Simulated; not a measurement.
# Mn3PdN, PBE: a self-consistent calculation at fixed positions

Program: an electronic-structure code (development build), plane waves with its own PAW datasets. The cell is a crystal's, with a point defect. It was generated, and needn't be a real material.

## Input

Lengths are in Å, energies in eV and positions fractional. Keys for the starting density, mixing and convergence are left out.

```yaml
crystal:
  lattice:
    - [4.111029, 0.054883, 0.029583]
    - [0.054883, 4.057533, -0.022463]
    - [0.029583, -0.022463, 3.942072]
  atoms:
    - { symbol: Mn, position: [0.005926, 0.018827, 0.018335] }
    - { symbol: Pd, position: [0.038314, 0.536035, 0.494866] }
    - { symbol: Mn, position: [0.49453, 0.953993, 0.474693] }
    - { symbol: Mn, position: [0.505205, 0.502087, 0.005191] }
    - { symbol: "N", position: [0.501412, 0.482917, 0.521455] }
kpoints:
  mp_grid: { grid: [5, 5, 5], shift: [0.5, 0.5, 0.0] }
magnetization:
  spin_polarized: false
scf:
  occupations: { method: cold, width: 0.2068 }
  lower_state_search: "off"
hamiltonian:
  pseudopotentials: { kind: paw }
  xc: pbe
basis:
  ecutwfc: 420
```

## Result

- Free energy: -19050.3005 eV per cell, -3810.0601 eV per atom (its zero depends on the PAW datasets)
- Energy extrapolated to zero smearing: -19050.2889 eV per cell
- Valence electrons: 68
- k-points at the start of the run: 63
- Spin: not polarised

Electrons near each atom are the smooth valence density's integral over a sphere (radii in Å: Mn 1.40, Pd 1.40, N 1.02). The spheres may overlap, only waves up to 11 Å⁻¹ are summed, and the values aren't ionic charges.

| Atom | Electrons |
|---|---|
| Mn 1 | 14.17 |
| Pd 2 | 17.60 |
| Mn 3 | 14.72 |
| Mn 4 | 14.79 |
| N 5 | 5.07 |

Long-wave Fourier components of the smooth valence density, as its integral over the cell times exp(-iG·r), in electrons:

| h k l | d, Å | Re | Im |
|---|---|---|---|
| 1 0 0 | 4.110 | -2.44 | -3.80 |
| 0 1 0 | 4.056 | -6.02 | 4.93 |
| 0 0 1 | 3.942 | -5.59 | -3.60 |
| 1 1 0 | 2.927 | 3.64 | 0.13 |
| 1 0 1 | 2.866 | 1.93 | 2.92 |
| 1 -1 0 | 2.849 | 2.28 | 2.95 |
| 0 1 -1 | 2.843 | 3.80 | -3.58 |
| 1 0 -1 | 2.824 | 2.29 | 2.94 |
| 0 1 1 | 2.811 | 4.65 | -8.42 |
| 1 1 1 | 2.352 | 30.3 | -2.72 |
| 1 1 -1 | 2.347 | 31.3 | -4.02 |
| 1 -1 1 | 2.329 | 32.3 | -0.77 |
| 1 -1 -1 | 2.289 | 30.8 | -2.13 |
| 2 0 0 | 2.055 | 32.0 | -4.21 |

This state isn't known to be the ground state.
